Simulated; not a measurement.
# Si4Co4Ho2C2, PBE: a self-consistent calculation at fixed positions

Program: an electronic-structure code (development build), plane waves with its own PAW datasets. The cell is a known structure type with other elements put in, at an estimated volume. It was generated, and needn't be a real material.

## Input

Lengths are in Å, energies in eV and positions fractional. Keys for the starting density, mixing and convergence are left out.

```yaml
crystal:
  lattice:
    - [4.06200206, 0.0, 0.0]
    - [0.0, 4.06200206, 0.0]
    - [0.0, 0.0, 10.42862263]
  atoms:
    - { symbol: Si, position: [0.5, 0.5, 0.1394], spin: 0.0 }
    - { symbol: Si, position: [0.5, 0.5, 0.6394], spin: 0.0 }
    - { symbol: Si, position: [0.5, 0.5, 0.3606], spin: 0.0 }
    - { symbol: Si, position: [0.5, 0.5, 0.8606], spin: 0.0 }
    - { symbol: Co, position: [0.0, 0.5, 0.0], spin: 3.0 }
    - { symbol: Co, position: [0.0, 0.5, 0.5], spin: -3.0 }
    - { symbol: Co, position: [0.5, 0.0, 0.0], spin: 3.0 }
    - { symbol: Co, position: [0.5, 0.0, 0.5], spin: -3.0 }
    - { symbol: Ho, position: [0.0, 0.0, 0.25], spin: 4.0 }
    - { symbol: Ho, position: [0.0, 0.0, 0.75], spin: -4.0 }
    - { symbol: C, position: [0.0, 0.0, 0.0], spin: 0.0 }
    - { symbol: C, position: [0.0, 0.0, 0.5], spin: 0.0 }
kpoints:
  mp_grid: { grid: [5, 5, 2], shift: [0.5, 0.5, 0.0] }
magnetization:
  spin_polarized: true
scf:
  occupations: { method: fermi_dirac }
hamiltonian:
  pseudopotentials: { kind: paw }
  xc: pbe
basis:
  ecutwfc: 420
```

## Result

- Free energy: -46191.6706 eV per cell, -3849.3059 eV per atom (its zero depends on the PAW datasets)
- Energy extrapolated to zero smearing: -46191.4246 eV per cell
- Valence electrons: 134
- k-points at the start of the run: 26 (the crystal's symmetry wasn't imposed)
- Spin: collinear
- Total spin moment of the cell: about 0.0 μB

Electrons near each atom are the smooth valence density's integral over a sphere (radii in Å: Si 1.40, Co 1.39, Ho 1.40, C 1.06). The spheres may overlap, only waves up to 11 Å⁻¹ are summed, and the values aren't ionic charges. The spin moments are the program's own, from other spheres that don't overlap.

| Atom | Electrons | Spin moment, μB |
|---|---|---|
| Si 1 | 3.54 | -0.01 |
| Si 2 | 3.54 | 0.01 |
| Si 3 | 3.54 | -0.01 |
| Si 4 | 3.54 | 0.01 |
| Co 5 | 16.99 | 0.53 |
| Co 6 | 16.99 | -0.53 |
| Co 7 | 16.99 | 0.50 |
| Co 8 | 16.99 | -0.50 |
| Ho 9 | 18.88 | 3.58 |
| Ho 10 | 18.88 | -3.57 |
| C 11 | 3.66 | 0.05 |
| C 12 | 3.66 | -0.04 |

Long-wave Fourier components of the smooth valence density, as its integral over the cell times exp(-iG·r), in electrons:

| h k l | d, Å | Re | Im |
|---|---|---|---|
| 0 0 2 | 5.214 | 30.3 | 0.00 |
| 0 1 0 | 4.062 | 30.0 | 0.00 |
| 1 0 0 | 4.062 | 30.0 | 0.00 |
| 0 1 2 | 3.204 | -22.3 | 0.00 |
| 0 1 -2 | 3.204 | -22.3 | 0.00 |
| 1 0 2 | 3.204 | -22.3 | 0.00 |
| 1 0 -2 | 3.204 | -22.3 | 0.00 |
| 1 1 0 | 2.872 | -15.1 | 0.00 |
| 1 -1 0 | 2.872 | -15.1 | 0.00 |
| 0 0 4 | 2.607 | 72.0 | 0.00 |
| 1 1 2 | 2.516 | -65.8 | 0.00 |
| 1 1 -2 | 2.516 | -65.8 | 0.00 |
| 1 -1 2 | 2.516 | -65.8 | 0.00 |
| 1 -1 -2 | 2.516 | -65.8 | 0.00 |

This state isn't known to be the ground state. An open f shell has many self-consistent states, and a run often ends in a higher one.
